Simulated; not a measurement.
# GeO2Ce2, LDA with spin-orbit coupling: a self-consistent calculation at fixed positions

Program: an electronic-structure code (development build), plane waves with its own PAW datasets. The cell is a known structure type with other elements put in, at an estimated volume. It was generated, and needn't be a real material.

## Input

Lengths are in Å, energies in eV and positions fractional. Keys for the starting density, mixing and convergence are left out.

```yaml
crystal:
  lattice:
    - [0.0, 3.818352, 0.0]
    - [3.818352, 0.0, 0.0]
    - [1.909176, 1.909176, -6.517942]
  atoms:
    - { symbol: Ge, position: [0.0, 0.0, 0.0] }
    - { symbol: O, position: [0.25, 0.75, 0.5] }
    - { symbol: O, position: [0.75, 0.25, 0.5] }
    - { symbol: Ce, position: [0.344, 0.344, 0.312] }
    - { symbol: Ce, position: [0.656, 0.656, 0.688] }
kpoints:
  mp_grid: { grid: [5, 5, 3], shift: [0.0, 0.0, 0.5] }
magnetization:
  noncollinear: true
  spin_orbit: true
scf:
  occupations: { method: fermi_dirac }
hamiltonian:
  pseudopotentials: { kind: paw_fr }
  xc: lda
basis:
  ecutwfc: 420
```

## Result

- Free energy: -18140.3434 eV per cell, -3628.0687 eV per atom (its zero depends on the PAW datasets)
- Energy extrapolated to zero smearing: -18140.2062 eV per cell
- Valence electrons: 50
- k-points at the start of the run: 24
- Spin: spinor wavefunctions, with every site's spin moment under 0.01 μB

Electrons near each atom are the smooth valence density's integral over a sphere (radii in Å: Ge 1.40, O 0.95, Ce 1.40). The spheres may overlap, only waves up to 11 Å⁻¹ are summed, and the values aren't ionic charges.

| Atom | Electrons |
|---|---|
| Ge 1 | 12.79 |
| O 2 | 5.75 |
| O 3 | 5.75 |
| Ce 4 | 9.47 |
| Ce 5 | 9.47 |

Long-wave Fourier components of the smooth valence density, as its integral over the cell times exp(-iG·r), in electrons:

| h k l | d, Å | Re | Im |
|---|---|---|---|
| 0 0 1 | 6.518 | -5.73 | 0.00 |
| 0 1 0 | 3.664 | 4.02 | 0.00 |
| 0 1 1 | 3.664 | 4.02 | 0.00 |
| 1 0 0 | 3.664 | 4.02 | 0.00 |
| 1 0 1 | 3.664 | 4.02 | 0.00 |
| 0 0 2 | 3.259 | 12.1 | 0.00 |
| 0 1 2 | 2.868 | 17.7 | 0.00 |
| 0 1 -1 | 2.868 | 17.7 | 0.00 |
| 1 0 2 | 2.868 | 17.7 | 0.00 |
| 1 0 -1 | 2.868 | 17.7 | 0.00 |
| 1 1 1 | 2.700 | 8.23 | 0.00 |
| 1 -1 0 | 2.700 | 8.23 | 0.00 |
| 1 1 0 | 2.494 | 13.9 | 0.00 |
| 1 1 2 | 2.494 | 13.9 | 0.00 |

This state isn't known to be the ground state. An open f shell has many self-consistent states, and a run often ends in a higher one.
